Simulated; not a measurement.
# I4S4, PBE: a self-consistent calculation at fixed positions

Program: an electronic-structure code (development build), plane waves with its own PAW datasets. The cell is a known structure type with other elements put in, then strained and with its atoms displaced. It was generated, and needn't be a real material.

## Input

Lengths are in Å, energies in eV and positions fractional. Keys for the starting density, mixing and convergence are left out.

```yaml
crystal:
  lattice:
    - [-14.516431, -0.168729, 0.232522]
    - [-0.087654, -3.714977, 2.85726]
    - [-0.002752, 3.702805, 2.841507]
  atoms:
    - { symbol: I, position: [0.839572, 0.947931, 0.050717] }
    - { symbol: I, position: [0.16194, 0.051443, 0.946777] }
    - { symbol: I, position: [0.660696, 0.444445, 0.558756] }
    - { symbol: I, position: [0.33851, 0.551629, 0.440616] }
    - { symbol: S, position: [0.951258, 0.19706, 0.412584] }
    - { symbol: S, position: [0.043718, 0.412358, 0.197164] }
    - { symbol: S, position: [0.54646, 0.693899, 0.910295] }
    - { symbol: S, position: [0.452622, 0.912135, 0.697773] }
kpoints:
  mp_grid: { grid: [2, 4, 4], shift: [0.0, 0.0, 0.0] }
magnetization:
  spin_polarized: false
scf:
  occupations: { method: fermi_dirac }
  lower_state_search: "off"
hamiltonian:
  pseudopotentials: { kind: paw }
  xc: pbe
basis:
  ecutwfc: 420
```

## Result

- Free energy: -33658.9984 eV per cell, -4207.3748 eV per atom (its zero depends on the PAW datasets)
- Energy extrapolated to zero smearing: -33658.9981 eV per cell
- Valence electrons: 92
- k-points at the start of the run: 20
- Spin: not polarised

Electrons near each atom are the smooth valence density's integral over a sphere (radii in Å: I 1.40, S 1.32). The spheres may overlap, only waves up to 11 Å⁻¹ are summed, and the values aren't ionic charges.

| Atom | Electrons |
|---|---|
| I 1 | 15.03 |
| I 2 | 15.03 |
| I 3 | 15.07 |
| I 4 | 15.01 |
| S 5 | 5.25 |
| S 6 | 5.26 |
| S 7 | 5.34 |
| S 8 | 5.26 |

Long-wave Fourier components of the smooth valence density, as its integral over the cell times exp(-iG·r), in electrons:

| h k l | d, Å | Re | Im |
|---|---|---|---|
| 2 0 0 | 7.254 | -9.64 | 0.39 |
| 3 0 0 | 4.836 | 0.07 | 0.79 |
| 0 1 0 | 4.526 | 0.02 | -0.27 |
| 0 0 1 | 4.510 | 0.38 | 0.19 |
| 1 1 0 | 4.370 | 22.3 | -10.8 |
| 1 0 1 | 4.320 | 20.8 | -10.9 |
| 1 0 -1 | 4.293 | 22.3 | 10.8 |
| 1 -1 0 | 4.273 | 21.3 | 10.5 |
| 2 1 0 | 3.909 | -12.7 | 4.63 |
| 2 0 1 | 3.849 | 13.2 | -4.28 |
| 2 0 -1 | 3.811 | -13.3 | -4.03 |
| 2 -1 0 | 3.774 | 12.0 | 4.18 |
| 0 1 -1 | 3.708 | 39.4 | 0.09 |
| 4 0 0 | 3.627 | -23.5 | 0.32 |

This state isn't known to be the ground state.
